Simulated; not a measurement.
# Zr2Ge2Al2, a composed functional: a self-consistent calculation at fixed positions

Program: an electronic-structure code (development build), plane waves with its own PAW datasets. The cell is a known structure type with other elements put in, at an estimated volume. It was generated, and needn't be a real material.

## Input

Lengths are in Å, energies in eV and positions fractional. Keys for the starting density, mixing and convergence are left out.

```yaml
crystal:
  lattice:
    - [4.097685, 0.0, 0.0]
    - [0.0, 4.097685, 0.0]
    - [0.0, 0.0, 7.308719]
  atoms:
    - { symbol: Zr, position: [0.25, 0.25, 0.618] }
    - { symbol: Zr, position: [0.75, 0.75, 0.382] }
    - { symbol: Ge, position: [0.25, 0.25, 0.217] }
    - { symbol: Ge, position: [0.75, 0.75, 0.783] }
    - { symbol: Al, position: [0.75, 0.25, 0.0] }
    - { symbol: Al, position: [0.25, 0.75, 0.0] }
kpoints:
  mp_grid: { grid: [3, 3, 2], shift: [0, 0, 0] }
magnetization:
  spin_polarized: false
scf:
  occupations: { method: fermi_dirac, width: 0.0844 }
hamiltonian:
  pseudopotentials: { kind: paw }
  xc:
    exchange: pbe
    correlation: pbe
    exx: { coeff: 0.449, omega: 0.117 }
basis:
  ecutwfc: 420
```

## Result

The hybrid ran on the mesh above. Its free energy and density were then corrected to a 5×5×3 mesh, by adding the change that a PBE run showed between the two meshes.

- Free energy: -18046.2587 eV per cell, -3007.7098 eV per atom (its zero depends on the PAW datasets)
- Valence electrons: 58
- k-points at the start of the run: 6
- Spin: not polarised

Electrons near each atom are the smooth valence density's integral over a sphere (radii in Å: Zr 1.40, Ge 1.40, Al 1.40). The spheres may overlap, only waves up to 11 Å⁻¹ are summed, and the values aren't ionic charges.

| Atom | Electrons |
|---|---|
| Zr 1 | 9.74 |
| Zr 2 | 9.74 |
| Ge 3 | 13.14 |
| Ge 4 | 13.14 |
| Al 5 | 2.17 |
| Al 6 | 2.17 |

Long-wave Fourier components of the smooth valence density, as its integral over the cell times exp(-iG·r), in electrons:

| h k l | d, Å | Re | Im |
|---|---|---|---|
| 0 0 1 | 7.309 | -5.49 | 0.00 |
| 0 0 2 | 3.654 | -16.2 | 0.00 |
| 0 1 1 | 3.574 | -11.4 | 0.00 |
| 0 1 -1 | 3.574 | 11.4 | 0.00 |
| 1 0 1 | 3.574 | -11.4 | 0.00 |
| 1 0 -1 | 3.574 | 11.4 | 0.00 |
| 1 1 0 | 2.897 | -29.3 | 0.00 |
| 1 -1 0 | 2.897 | 29.3 | 0.00 |
| 0 1 2 | 2.727 | -17.5 | 0.00 |
| 0 1 -2 | 2.727 | 17.5 | 0.00 |
| 1 0 2 | 2.727 | -17.5 | 0.00 |
| 1 0 -2 | 2.727 | 17.5 | 0.00 |
| 1 1 1 | 2.694 | 4.07 | 0.00 |
| 1 1 -1 | 2.694 | 4.07 | 0.00 |

This state isn't known to be the ground state.
